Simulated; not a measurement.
# Co4Au2, PBE with spin-orbit coupling: a self-consistent calculation at fixed positions

Program: an electronic-structure code (development build), plane waves with its own PAW datasets. The cell is a known structure type with other elements put in, at an estimated volume. It was generated, and needn't be a real material.

## Input

Lengths are in Å, energies in eV and positions fractional. Keys for the starting density, mixing and convergence are left out.

```yaml
crystal:
  lattice:
    - [0.0, 3.399897, 3.399897]
    - [3.399897, 0.0, 3.399897]
    - [3.399897, 3.399897, 0.0]
  atoms:
    - { symbol: Co, position: [0.625, 0.625, 0.625], spin: 3, spin_axis: [0.70711, 0.70711, 0.0] }
    - { symbol: Co, position: [0.125, 0.625, 0.625], spin: -3, spin_axis: [0.70711, 0.70711, 0.0] }
    - { symbol: Co, position: [0.625, 0.625, 0.125], spin: 3, spin_axis: [0.70711, 0.70711, 0.0] }
    - { symbol: Co, position: [0.625, 0.125, 0.625], spin: -3, spin_axis: [0.70711, 0.70711, 0.0] }
    - { symbol: Au, position: [0.0, 0.0, 0.0] }
    - { symbol: Au, position: [0.25, 0.25, 0.25] }
kpoints:
  mp_grid: { grid: [5, 5, 5], shift: [0.0, 0.0, 0.0] }
magnetization:
  noncollinear: true
  spin_orbit: true
scf:
  occupations: { method: cold, width: 0.0372 }
hamiltonian:
  pseudopotentials: { kind: paw_fr }
  xc: pbe
basis:
  ecutwfc: 420
```

## Result

- Free energy: -46878.0115 eV per cell, -7813.0019 eV per atom (its zero depends on the PAW datasets)
- Energy extrapolated to zero smearing: -46878.0113 eV per cell
- Valence electrons: 106
- k-points at the start of the run: 27
- Spin: spinor wavefunctions
- Total spin moment of the cell: about (-5.2, -5.2, 0.0) μB

Electrons near each atom are the smooth valence density's integral over a sphere (radii in Å: Co 1.39, Au 1.40). The spheres may overlap, only waves up to 11 Å⁻¹ are summed, and the values aren't ionic charges. The spin moments are the program's own, under a smooth weight round each atom that overlaps its neighbours', so an atom can show some of a neighbour's spin and they needn't add up to the total.

| Atom | Electrons | Spin moment (x, y, z), μB |
|---|---|---|
| Co 1 | 16.91 | -1.27, -1.27, 0.01 |
| Co 2 | 16.91 | -1.28, -1.28, 0.00 |
| Co 3 | 16.91 | -1.27, -1.27, -0.01 |
| Co 4 | 16.91 | -1.28, -1.28, 0.00 |
| Au 5 | 17.95 | -0.05, -0.05, 0.00 |
| Au 6 | 17.95 | -0.05, -0.05, 0.00 |

Long-wave Fourier components of the smooth valence density, as its integral over the cell times exp(-iG·r), in electrons:

| h k l | d, Å | Re | Im |
|---|---|---|---|
| 0 0 1 | 3.926 | -5.78 | 5.78 |
| 0 1 0 | 3.926 | -5.78 | 5.78 |
| 1 0 0 | 3.926 | -5.78 | 5.78 |
| 1 1 1 | 3.926 | -5.78 | -5.78 |
| 0 1 -1 | 2.404 | 18.5 | 0.00 |
| 1 0 -1 | 2.404 | 18.5 | 0.00 |
| 1 1 2 | 2.404 | 18.5 | 0.00 |
| 1 2 1 | 2.404 | 18.5 | 0.00 |
| 1 -1 0 | 2.404 | 18.5 | 0.00 |
| 2 1 1 | 2.404 | 18.5 | 0.00 |
| 0 1 2 | 2.050 | 21.1 | 21.1 |
| 0 2 1 | 2.050 | 21.1 | 21.1 |
| 1 0 2 | 2.050 | 21.1 | 21.1 |
| 1 1 -1 | 2.050 | 21.1 | -21.1 |

This state isn't known to be the ground state.
